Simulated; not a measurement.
# Zr3SiO, a composed functional: a self-consistent calculation at fixed positions

Program: an electronic-structure code (development build), plane waves with its own PAW datasets. The cell is a known structure type with other elements put in, then strained and with its atoms displaced. It was generated, and needn't be a real material.

## Input

Lengths are in Å, energies in eV and positions fractional. Keys for the starting density, mixing and convergence are left out.

```yaml
crystal:
  lattice:
    - [4.203271, -0.089218, -0.080422]
    - [-0.089218, 4.349537, 0.034252]
    - [-0.080422, 0.034252, 4.405245]
  atoms:
    - { symbol: Zr, position: [0.498294, 0.005075, 0.968884] }
    - { symbol: Zr, position: [0.023624, 0.544449, 0.962444] }
    - { symbol: Zr, position: [0.943416, 0.992516, 0.50016] }
    - { symbol: Si, position: [0.455157, 0.49507, 0.51055] }
    - { symbol: O, position: [0.935278, 0.988596, 0.972789] }
kpoints:
  mp_grid: { grid: [4, 4, 4], shift: [0.0, 0.5, 0.0] }
magnetization:
  spin_polarized: false
scf:
  occupations: { method: fermi_dirac, width: 0.0822 }
  lower_state_search: "off"
hamiltonian:
  pseudopotentials: { kind: paw }
  xc:
    exchange: { pbe: { weight: 1.0, kappa: 0.913, mu: 0.1002 } }
    correlation: pbe
basis:
  ecutwfc: 420
```

## Result

- Free energy: -13491.8488 eV per cell, -2698.3698 eV per atom (its zero depends on the PAW datasets)
- Energy extrapolated to zero smearing: -13491.7941 eV per cell
- Valence electrons: 46
- k-points at the start of the run: 32
- Spin: not polarised

Electrons near each atom are the smooth valence density's integral over a sphere (radii in Å: Zr 1.40, Si 1.40, O 0.95). The spheres may overlap, only waves up to 11 Å⁻¹ are summed, and the values aren't ionic charges.

| Atom | Electrons |
|---|---|
| Zr 1 | 10.76 |
| Zr 2 | 10.51 |
| Zr 3 | 10.40 |
| Si 4 | 3.29 |
| O 5 | 5.98 |

Long-wave Fourier components of the smooth valence density, as its integral over the cell times exp(-iG·r), in electrons:

| h k l | d, Å | Re | Im |
|---|---|---|---|
| 0 0 1 | 4.402 | 10.8 | 4.72 |
| 0 1 0 | 4.346 | 11.5 | 2.76 |
| 1 0 0 | 4.198 | 10.1 | 2.92 |
| 0 1 1 | 3.116 | -0.83 | 2.06 |
| 1 0 -1 | 3.096 | -0.77 | -1.91 |
| 1 -1 0 | 3.084 | -1.19 | 2.55 |
| 0 1 -1 | 3.071 | 0.08 | 1.02 |
| 1 0 1 | 2.984 | -0.82 | -0.12 |
| 1 1 0 | 2.959 | -0.98 | 7.22 |
| 1 -1 -1 | 2.571 | -11.0 | 0.24 |
| 1 -1 1 | 2.483 | -10.3 | -2.36 |
| 1 1 -1 | 2.475 | -9.00 | 3.00 |
| 1 1 1 | 2.438 | -10.3 | 0.55 |
| 0 0 2 | 2.201 | 14.0 | 4.27 |

This state isn't known to be the ground state.
